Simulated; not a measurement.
# Rh3Sc, a composed functional: a self-consistent calculation at fixed positions

Program: an electronic-structure code (development build), plane waves with its own PAW datasets. The cell is a crystal's, with a point defect. It was generated, and needn't be a real material.

## Input

Lengths are in Å, energies in eV and positions fractional. Keys for the starting density, mixing and convergence are left out.

```yaml
crystal:
  lattice:
    - [3.893287, 0.022271, -0.012324]
    - [0.022271, 3.907771, 0.040688]
    - [-0.012324, 0.040688, 3.951946]
  atoms:
    - { symbol: Rh, position: [0.033193, 0.532001, 0.485793] }
    - { symbol: Sc, position: [0.504662, 0.988656, 0.500374] }
    - { symbol: Rh, position: [0.513214, 0.481946, 0.990947] }
    - { symbol: Rh, position: [0.005788, 0.030801, 0.977685] }
kpoints:
  mp_grid: { grid: [3, 3, 3], shift: [0, 0, 0] }
magnetization:
  spin_polarized: false
scf:
  occupations: { method: gaussian, width: 0.103 }
hamiltonian:
  pseudopotentials: { kind: paw }
  xc: { preset: r2scan0, exx: 0.364 }
basis:
  ecutwfc: 500
```

## Result

The hybrid ran on the mesh above. Its free energy and density were then corrected to a 5×5×5 mesh, by adding the change that an r2SCAN run showed between the two meshes.

- Free energy: -21381.2806 eV per cell, -5345.3202 eV per atom (its zero depends on the PAW datasets)
- Valence electrons: 62
- k-points at the start of the run: 14
- Spin: not polarised

Electrons near each atom are the smooth valence density's integral over a sphere (radii in Å: Rh 1.40, Sc 1.40). The spheres may overlap, only waves up to 11 Å⁻¹ are summed, and the values aren't ionic charges.

| Atom | Electrons |
|---|---|
| Rh 1 | 16.44 |
| Sc 2 | 9.71 |
| Rh 3 | 16.44 |
| Rh 4 | 16.44 |

Long-wave Fourier components of the smooth valence density, as the integral over the cell of the density times exp(-iG·r), in electrons:

| h k l | d, Å | Re | Im |
|---|---|---|---|
| 0 0 1 | 3.951 | 5.19 | 1.42 |
| 0 1 0 | 3.907 | -5.18 | -0.79 |
| 1 0 0 | 3.893 | 5.03 | -1.86 |
| 0 1 1 | 2.808 | 4.35 | -3.81 |
| 1 0 -1 | 2.782 | -3.85 | 2.45 |
| 1 1 0 | 2.774 | 4.79 | 1.77 |
| 1 0 1 | 2.764 | -4.20 | 2.32 |
| 0 1 -1 | 2.750 | 3.24 | -7.12 |
| 1 -1 0 | 2.742 | 3.88 | 0.26 |
| 1 1 1 | 2.281 | 28.3 | -2.36 |
| 1 -1 -1 | 2.273 | 28.3 | -3.10 |
| 1 1 -1 | 2.260 | 26.9 | -6.66 |
| 1 -1 1 | 2.233 | 27.5 | 1.37 |
| 0 0 2 | 1.976 | 23.1 | 3.69 |

This state isn't known to be the ground state.
